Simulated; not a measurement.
# Li4Sb4Rh, r2SCAN: a self-consistent calculation at fixed positions

Program: an electronic-structure code (development build), plane waves with its own PAW datasets. The cell is a known structure type with other elements put in, at an estimated volume. It was generated, and needn't be a real material.

## Input

Lengths are in Å, energies in eV and positions fractional. Keys for the starting density, mixing and convergence are left out.

```yaml
crystal:
  lattice:
    - [0.0, 0.0, 5.17310385]
    - [3.98579281, -3.98579281, 2.58655193]
    - [3.98579281, 3.98579281, -2.58655193]
  atoms:
    - { symbol: Li, position: [0.211, 0.184, 0.606] }
    - { symbol: Li, position: [0.395, 0.394, 0.184] }
    - { symbol: Li, position: [0.789, 0.816, 0.394] }
    - { symbol: Li, position: [0.605, 0.606, 0.816] }
    - { symbol: Sb, position: [0.292, 0.774, 0.358] }
    - { symbol: Sb, position: [0.066, 0.642, 0.774] }
    - { symbol: Sb, position: [0.708, 0.226, 0.642] }
    - { symbol: Sb, position: [0.934, 0.358, 0.226] }
    - { symbol: Rh, position: [0.0, 0.0, 0.0] }
kpoints:
  mp_grid: { grid: [4, 3, 3], shift: [0.0, 0.5, 0.5] }
magnetization:
  spin_polarized: false
scf:
  occupations: { method: fermi_dirac }
  lower_state_search: "off"
hamiltonian:
  pseudopotentials: { kind: paw }
  xc: r2scan
basis:
  ecutwfc: 500
```

## Result

- Free energy: -33230.6079 eV per cell, -3692.2898 eV per atom (its zero depends on the PAW datasets)
- Energy extrapolated to zero smearing: -33230.5375 eV per cell
- Valence electrons: 89
- k-points at the start of the run: 19
- Spin: not polarised

Electrons near each atom are the smooth valence density's integral over a sphere (radii in Å: Li 1.40, Sb 1.40, Rh 1.40). The spheres may overlap, only waves up to 11 Å⁻¹ are summed, and the values aren't ionic charges.

| Atom | Electrons |
|---|---|
| Li 1 | 3.14 |
| Li 2 | 3.14 |
| Li 3 | 3.14 |
| Li 4 | 3.14 |
| Sb 5 | 13.34 |
| Sb 6 | 13.34 |
| Sb 7 | 13.34 |
| Sb 8 | 13.34 |
| Rh 9 | 16.86 |

Long-wave Fourier components of the smooth valence density, as its integral over the cell times exp(-iG·r), in electrons:

| h k l | d, Å | Re | Im |
|---|---|---|---|
| 0 0 1 | 5.637 | 0.81 | 0.00 |
| 0 1 0 | 5.637 | 0.80 | 0.00 |
| 1 0 -1 | 4.340 | 26.0 | 0.00 |
| 1 1 -1 | 4.340 | 26.0 | 0.00 |
| 1 0 0 | 4.340 | 25.9 | 0.00 |
| 1 1 0 | 4.340 | 26.0 | 0.00 |
| 0 1 -1 | 3.986 | 6.27 | 0.00 |
| 0 1 1 | 3.986 | 6.26 | 0.00 |
| 1 1 -2 | 2.936 | 7.89 | 0.00 |
| 1 0 -2 | 2.936 | -15.0 | 0.00 |
| 1 2 0 | 2.936 | 7.88 | 0.00 |
| 1 2 -1 | 2.936 | -15.0 | 0.00 |
| 1 0 1 | 2.936 | 7.91 | 0.00 |
| 1 1 1 | 2.936 | -15.0 | 0.00 |

This state isn't known to be the ground state.
